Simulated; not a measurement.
# Rb4W4H8, a composed functional: a self-consistent calculation at fixed positions

Program: an electronic-structure code (development build), plane waves with its own PAW datasets. The cell is a known structure type with other elements put in, at an estimated volume. It was generated, and needn't be a real material.

## Input

Lengths are in Å, energies in eV and positions fractional. Keys for the starting density, mixing and convergence are left out.

```yaml
crystal:
  lattice:
    - [7.31456304, 0.0, 0.0]
    - [0.0, 4.40016103, 0.0]
    - [0.0, 0.0, 9.36852117]
  atoms:
    - { symbol: Rb, position: [0.3828, 0.25, 0.1734] }
    - { symbol: Rb, position: [0.1172, 0.75, 0.6734] }
    - { symbol: Rb, position: [0.8828, 0.25, 0.3266] }
    - { symbol: Rb, position: [0.6172, 0.75, 0.8266] }
    - { symbol: W, position: [0.4365, 0.25, 0.5351] }
    - { symbol: W, position: [0.0635, 0.75, 0.0351] }
    - { symbol: W, position: [0.9365, 0.25, 0.9649] }
    - { symbol: W, position: [0.5635, 0.75, 0.4649] }
    - { symbol: H, position: [0.2229, 0.25, 0.4822] }
    - { symbol: H, position: [0.2771, 0.75, 0.9822] }
    - { symbol: H, position: [0.7229, 0.25, 0.0178] }
    - { symbol: H, position: [0.7771, 0.75, 0.5178] }
    - { symbol: H, position: [0.1044, 0.75, 0.2056] }
    - { symbol: H, position: [0.3956, 0.25, 0.7056] }
    - { symbol: H, position: [0.6044, 0.75, 0.2944] }
    - { symbol: H, position: [0.8956, 0.25, 0.7944] }
kpoints:
  mp_grid: { grid: [3, 4, 2], shift: [0.0, 0.0, 0.0] }
magnetization:
  spin_polarized: false
scf:
  occupations: { method: gaussian, width: 0.0648 }
  lower_state_search: "off"
hamiltonian:
  pseudopotentials: { kind: paw }
  xc:
    exchange: { pbe: { weight: 1.0, kappa: 0.839, mu: 0.1799 } }
    correlation: pbe
basis:
  ecutwfc: 420
```

## Result

- Free energy: -54404.5586 eV per cell, -3400.2849 eV per atom (its zero depends on the PAW datasets)
- Energy extrapolated to zero smearing: -54404.5476 eV per cell
- Valence electrons: 100
- k-points at the start of the run: 12
- Spin: not polarised

Electrons near each atom are the smooth valence density's integral over a sphere (radii in Å: Rb 1.40, W 1.40, H 0.66). The spheres may overlap, only waves up to 11 Å⁻¹ are summed, and the values aren't ionic charges.

| Atom | Electrons |
|---|---|
| Rb 1 | 7.49 |
| Rb 2 | 7.49 |
| Rb 3 | 7.49 |
| Rb 4 | 7.49 |
| W 5 | 12.85 |
| W 6 | 12.85 |
| W 7 | 12.85 |
| W 8 | 12.85 |
| H 9 | 0.75 |
| H 10 | 0.75 |
| H 11 | 0.75 |
| H 12 | 0.75 |
| H 13 | 0.75 |
| H 14 | 0.75 |
| H 15 | 0.75 |
| H 16 | 0.75 |

Long-wave Fourier components of the smooth valence density, as its integral over the cell times exp(-iG·r), in electrons:

| h k l | d, Å | Re | Im |
|---|---|---|---|
| 1 0 1 | 5.765 | 32.5 | 0.00 |
| 1 0 -1 | 5.765 | 32.5 | 0.00 |
| 0 0 2 | 4.684 | 24.4 | 0.00 |
| 0 1 1 | 3.983 | -8.55 | 0.00 |
| 0 1 -1 | 3.983 | 8.55 | 0.00 |
| 1 0 2 | 3.945 | -18.7 | 0.00 |
| 1 0 -2 | 3.945 | 18.7 | 0.00 |
| 2 0 0 | 3.657 | 24.6 | 0.00 |
| 1 1 1 | 3.498 | 10.4 | 0.00 |
| 1 1 -1 | 3.498 | 10.4 | 0.00 |
| 1 -1 1 | 3.498 | -10.4 | 0.00 |
| 1 -1 -1 | 3.498 | -10.4 | 0.00 |
| 2 0 1 | 3.407 | 8.66 | 0.00 |
| 2 0 -1 | 3.407 | -8.66 | 0.00 |

This state isn't known to be the ground state.
